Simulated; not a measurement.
# La2Si4, a composed functional: a self-consistent calculation at fixed positions

Program: an electronic-structure code (development build), plane waves with its own PAW datasets. The cell is a known structure type with other elements put in, then strained and with its atoms displaced. It was generated, and needn't be a real material.

## Input

Lengths are in Å, energies in eV and positions fractional. Keys for the starting density, mixing and convergence are left out.

```yaml
crystal:
  lattice:
    - [-0.156641, 3.944279, 3.994004]
    - [3.759402, -0.040176, 3.877539]
    - [3.743516, 3.811928, -0.02429]
  atoms:
    - { symbol: La, position: [0.97658, 0.031219, 0.00981] }
    - { symbol: La, position: [0.232466, 0.241391, 0.247741] }
    - { symbol: Si, position: [0.647278, 0.625763, 0.584052] }
    - { symbol: Si, position: [0.113297, 0.667515, 0.6036] }
    - { symbol: Si, position: [0.606406, 0.609163, 0.156134] }
    - { symbol: Si, position: [0.627883, 0.109032, 0.617818] }
kpoints:
  mp_grid: { grid: [2, 2, 2], shift: [0, 0, 0] }
magnetization:
  spin_polarized: false
scf:
  occupations: { method: gaussian, width: 0.0243 }
hamiltonian:
  pseudopotentials: { kind: paw }
  xc:
    exchange: pbe
    correlation: pbe
    exx: [{ coeff: 0.271, omega: 0.823 }, { coeff: 0.119 }]
basis:
  ecutwfc: 420
```

## Result

The hybrid ran on the mesh above. Its free energy and density were then corrected to a 4×4×4 mesh, by adding the change that a PBE run showed between the two meshes.

- Free energy: -15055.4139 eV per cell, -2509.2357 eV per atom (its zero depends on the PAW datasets)
- Valence electrons: 38
- k-points at the start of the run: 8
- Spin: not polarised

Electrons near each atom are the smooth valence density's integral over a sphere (radii in Å: La 1.40, Si 1.40). The spheres may overlap, only waves up to 11 Å⁻¹ are summed, and the values aren't ionic charges.

| Atom | Electrons |
|---|---|
| La 1 | 8.38 |
| La 2 | 8.37 |
| Si 3 | 3.35 |
| Si 4 | 3.33 |
| Si 5 | 3.36 |
| Si 6 | 3.33 |

Long-wave Fourier components of the smooth valence density, as its integral over the cell times exp(-iG·r), in electrons:

| h k l | d, Å | Re | Im |
|---|---|---|---|
| 1 0 0 | 4.650 | 4.50 | -2.32 |
| 0 1 0 | 4.470 | 4.20 | -4.42 |
| 0 0 1 | 4.443 | 2.54 | -4.93 |
| 1 1 1 | 4.404 | 2.15 | 2.62 |
| 1 1 0 | 3.945 | 0.44 | -1.26 |
| 1 0 1 | 3.894 | 0.06 | -0.25 |
| 0 1 1 | 3.825 | -0.05 | -1.86 |
| 2 1 1 | 2.803 | 6.68 | 1.37 |
| 1 0 -1 | 2.796 | 6.63 | 0.48 |
| 1 -1 0 | 2.791 | 6.61 | 1.03 |
| 0 1 -1 | 2.741 | 6.48 | -1.12 |
| 1 2 1 | 2.699 | 6.06 | -0.66 |
| 1 1 2 | 2.671 | 6.09 | 0.07 |
| 2 1 0 | 2.419 | 2.48 | 3.22 |

This state isn't known to be the ground state.
